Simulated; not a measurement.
# YRb2Mg2, PBEsol: a self-consistent calculation at fixed positions

Program: an electronic-structure code (development build), plane waves with its own PAW datasets. The cell is a known structure type with other elements put in, at an estimated volume. It was generated, and needn't be a real material.

## Input

Lengths are in Å, energies in eV and positions fractional. Keys for the starting density, mixing and convergence are left out.

```yaml
crystal:
  lattice:
    - [2.534481, 4.389846, 0.0]
    - [-2.534481, 4.389846, 0.0]
    - [0.0, 0.0, 8.200459]
  atoms:
    - { symbol: "Y", position: [0.0, 0.0, 0.0] }
    - { symbol: Rb, position: [0.6667, 0.6666, 0.24119] }
    - { symbol: Rb, position: [0.3333, 0.3334, 0.75881] }
    - { symbol: Mg, position: [0.6667, 0.6666, 0.6308] }
    - { symbol: Mg, position: [0.3333, 0.3334, 0.3692] }
kpoints:
  mp_grid: { grid: [4, 4, 3], shift: [0.0, 0.0, 0.0] }
magnetization:
  spin_polarized: false
scf:
  occupations: { method: fermi_dirac }
  lower_state_search: "off"
hamiltonian:
  pseudopotentials: { kind: paw }
  xc: pbesol
basis:
  ecutwfc: 420
```

## Result

- Free energy: -14047.8236 eV per cell, -2809.5647 eV per atom (its zero depends on the PAW datasets)
- Energy extrapolated to zero smearing: -14047.7481 eV per cell
- Valence electrons: 49
- k-points at the start of the run: 17
- Spin: not polarised

Electrons near each atom are the smooth valence density's integral over a sphere (radii in Å: Y 1.40, Rb 1.40, Mg 1.40). The spheres may overlap, only waves up to 11 Å⁻¹ are summed, and the values aren't ionic charges.

| Atom | Electrons |
|---|---|
| Y 1 | 8.75 |
| Rb 2 | 7.56 |
| Rb 3 | 7.56 |
| Mg 4 | 8.81 |
| Mg 5 | 8.81 |

Long-wave Fourier components of the smooth valence density, as its integral over the cell times exp(-iG·r), in electrons:

| h k l | d, Å | Re | Im |
|---|---|---|---|
| 0 0 1 | 8.200 | -2.25 | 0.00 |
| 0 1 0 | 4.390 | -6.84 | 0.00 |
| 1 0 0 | 4.390 | -6.83 | 0.00 |
| 1 1 0 | 4.390 | -6.83 | 0.00 |
| 0 0 2 | 4.100 | -5.36 | 0.00 |
| 0 1 1 | 3.870 | 10.8 | 0.00 |
| 0 1 -1 | 3.870 | 12.2 | 0.00 |
| 1 0 1 | 3.870 | 10.8 | 0.00 |
| 1 0 -1 | 3.870 | 12.2 | 0.00 |
| 1 1 1 | 3.870 | 12.2 | 0.00 |
| 1 1 -1 | 3.870 | 10.8 | 0.00 |
| 0 1 2 | 2.997 | 22.6 | 0.00 |
| 0 1 -2 | 2.997 | -3.10 | 0.00 |
| 1 0 2 | 2.997 | 22.6 | 0.00 |

This state isn't known to be the ground state.
